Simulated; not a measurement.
# Ti4Cl12, a composed functional: a self-consistent calculation at fixed positions

Program: an electronic-structure code (development build), plane waves with its own PAW datasets. The cell is strained, with displaced atoms. It was generated, and needn't be a real material.

## Input

Lengths are in Å, energies in eV and positions fractional. Keys for the starting density, mixing and convergence are left out.

```yaml
crystal:
  lattice:
    - [2.998909, 5.432012, 0.028706]
    - [-3.002284, 5.43396, -0.029732]
    - [0.111472, -0.00113, 11.956173]
  atoms:
    - { symbol: Ti, position: [0.991714, 0.002572, 0.740211] }
    - { symbol: Ti, position: [0.978242, 0.051393, 0.24976] }
    - { symbol: Ti, position: [0.647973, 0.681601, 0.755057] }
    - { symbol: Ti, position: [0.313882, 0.309154, 0.252819] }
    - { symbol: Cl, position: [0.913513, 0.389794, 0.6261] }
    - { symbol: Cl, position: [0.659283, 0.021656, 0.61508] }
    - { symbol: Cl, position: [0.338853, 0.681347, 0.62038] }
    - { symbol: Cl, position: [0.648362, 0.365719, 0.871494] }
    - { symbol: Cl, position: [0.325425, 0.009224, 0.871557] }
    - { symbol: Cl, position: [0.992474, 0.682638, 0.859325] }
    - { symbol: Cl, position: [0.973507, 0.641691, 0.368982] }
    - { symbol: Cl, position: [0.324557, 0.006037, 0.353768] }
    - { symbol: Cl, position: [0.672745, 0.357246, 0.340907] }
    - { symbol: Cl, position: [0.306005, 0.696753, 0.128348] }
    - { symbol: Cl, position: [0.658503, 0.996405, 0.136721] }
    - { symbol: Cl, position: [0.01776, 0.30308, 0.149272] }
kpoints:
  mp_grid: { grid: [4, 4, 2], shift: [0.5, 0.5, 0.0] }
magnetization:
  spin_polarized: false
scf:
  occupations: { method: cold, width: 0.0224 }
  lower_state_search: "off"
hamiltonian:
  pseudopotentials: { kind: paw }
  xc: { exchange: r2scan, correlation: pbe }
basis:
  ecutwfc: 500
```

## Result

- Free energy: -23047.3247 eV per cell, -1440.4578 eV per atom (its zero depends on the PAW datasets)
- Energy extrapolated to zero smearing: -23047.3251 eV per cell
- Valence electrons: 132
- k-points at the start of the run: 16
- Spin: not polarised

Electrons near each atom are the smooth valence density's integral over a sphere (radii in Å: Ti 1.40, Cl 1.28). The spheres may overlap, only waves up to 11 Å⁻¹ are summed, and the values aren't ionic charges.

| Atom | Electrons |
|---|---|
| Ti 1 | 10.55 |
| Ti 2 | 11.29 |
| Ti 3 | 10.80 |
| Ti 4 | 10.99 |
| Cl 5 | 6.31 |
| Cl 6 | 6.22 |
| Cl 7 | 6.25 |
| Cl 8 | 6.24 |
| Cl 9 | 6.25 |
| Cl 10 | 6.25 |
| Cl 11 | 6.24 |
| Cl 12 | 6.37 |
| Cl 13 | 6.37 |
| Cl 14 | 6.24 |
| Cl 15 | 6.26 |
| Cl 16 | 6.49 |

Long-wave Fourier components of the smooth valence density, as its integral over the cell times exp(-iG·r), in electrons:

| h k l | d, Å | Re | Im |
|---|---|---|---|
| 0 0 1 | 11.954 | -0.86 | -2.54 |
| 0 0 2 | 5.977 | -48.3 | -0.86 |
| 1 1 0 | 5.433 | 7.85 | -7.16 |
| 0 1 0 | 5.254 | 10.3 | -2.13 |
| 1 0 0 | 5.251 | 9.17 | 2.94 |
| 1 1 -1 | 4.947 | -10.2 | -3.79 |
| 1 1 1 | 4.946 | 11.7 | 4.56 |
| 0 1 -1 | 4.840 | 23.9 | 1.95 |
| 1 0 1 | 4.838 | -18.0 | -6.14 |
| 0 1 1 | 4.781 | -20.2 | -1.67 |
| 1 0 -1 | 4.779 | 15.8 | 0.12 |
| 1 1 -2 | 4.021 | -7.83 | 9.12 |
| 1 1 2 | 4.020 | -5.21 | 0.45 |
| 0 0 3 | 3.985 | -0.28 | 7.02 |

This state isn't known to be the ground state.
